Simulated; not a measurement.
# Br2Li2O4H8, a composed functional: a self-consistent calculation at fixed positions

Program: an electronic-structure code (development build), plane waves with its own PAW datasets. The cell is disordered. It was generated, and needn't be a real material.

## Input

Lengths are in Å, energies in eV and positions fractional. Keys for the starting density, mixing and convergence are left out.

```yaml
crystal:
  lattice:
    - [6.10155, -0.034946, -0.755748]
    - [0.566247, 5.865964, -0.3408]
    - [1.017825, 0.860079, 5.51437]
  atoms:
    - { symbol: Br, position: [0.030889, 0.931213, 0.780982] }
    - { symbol: Br, position: [0.740143, 0.361243, 0.460429] }
    - { symbol: Li, position: [0.165834, 0.095369, 0.261719] }
    - { symbol: Li, position: [0.518478, 0.018663, 0.842315] }
    - { symbol: O, position: [0.780016, 0.648141, 0.021153] }
    - { symbol: O, position: [0.111697, 0.504258, 0.582557] }
    - { symbol: O, position: [0.926218, 0.739087, 0.32915] }
    - { symbol: O, position: [0.261226, 0.430078, 0.920827] }
    - { symbol: H, position: [0.541583, 0.48737, 0.995696] }
    - { symbol: H, position: [0.529196, 0.057908, 0.399305] }
    - { symbol: H, position: [0.497952, 0.685589, 0.203108] }
    - { symbol: H, position: [0.922191, 0.349036, 0.008351] }
    - { symbol: H, position: [0.396473, 0.574359, 0.458899] }
    - { symbol: H, position: [0.515527, 0.255435, 0.171628] }
    - { symbol: H, position: [0.288807, 0.721715, 0.034328] }
    - { symbol: H, position: [0.757419, 0.952098, 0.500136] }
kpoints:
  mp_grid: { grid: [3, 3, 3], shift: [0.0, 0.0, 0.0] }
magnetization:
  spin_polarized: false
scf:
  occupations: { method: fermi_dirac }
  lower_state_search: "off"
hamiltonian:
  pseudopotentials: { kind: paw }
  xc: { exchange: r2scan, correlation: pbe }
basis:
  ecutwfc: 500
```

## Result

- Free energy: -8370.2848 eV per cell, -523.1428 eV per atom (its zero depends on the PAW datasets)
- Energy extrapolated to zero smearing: -8370.1775 eV per cell
- Valence electrons: 52
- k-points at the start of the run: 14
- Spin: not polarised

Electrons near each atom are the smooth valence density's integral over a sphere (radii in Å: Br 1.40, Li 1.40, O 0.95, H 0.66). The spheres may overlap, only waves up to 11 Å⁻¹ are summed, and the values aren't ionic charges.

| Atom | Electrons |
|---|---|
| Br 1 | 5.93 |
| Br 2 | 5.85 |
| Li 3 | 2.24 |
| Li 4 | 2.22 |
| O 5 | 5.26 |
| O 6 | 5.19 |
| O 7 | 5.21 |
| O 8 | 5.25 |
| H 9 | 0.40 |
| H 10 | 0.48 |
| H 11 | 0.45 |
| H 12 | 0.35 |
| H 13 | 0.39 |
| H 14 | 0.47 |
| H 15 | 0.40 |
| H 16 | 0.41 |

Long-wave Fourier components of the smooth valence density, as its integral over the cell times exp(-iG·r), in electrons:

| h k l | d, Å | Re | Im |
|---|---|---|---|
| 1 0 0 | 6.113 | 10.6 | 1.77 |
| 0 1 0 | 5.842 | -9.58 | 4.63 |
| 0 0 1 | 5.631 | 0.63 | 0.95 |
| 1 1 0 | 4.429 | -5.45 | 7.83 |
| 0 1 1 | 4.290 | 2.52 | 3.59 |
| 1 0 1 | 4.243 | 1.89 | -1.22 |
| 1 0 -1 | 4.047 | -11.1 | -3.46 |
| 1 -1 0 | 4.044 | 3.66 | -5.64 |
| 0 1 -1 | 3.854 | -2.78 | 2.15 |
| 1 1 1 | 3.695 | -7.40 | -0.48 |
| 1 -1 -1 | 3.353 | 15.6 | 2.97 |
| 1 1 -1 | 3.301 | 0.27 | -2.87 |
| 1 -1 1 | 3.220 | 1.85 | -1.63 |
| 2 0 0 | 3.056 | -2.91 | -1.37 |

This state isn't known to be the ground state.
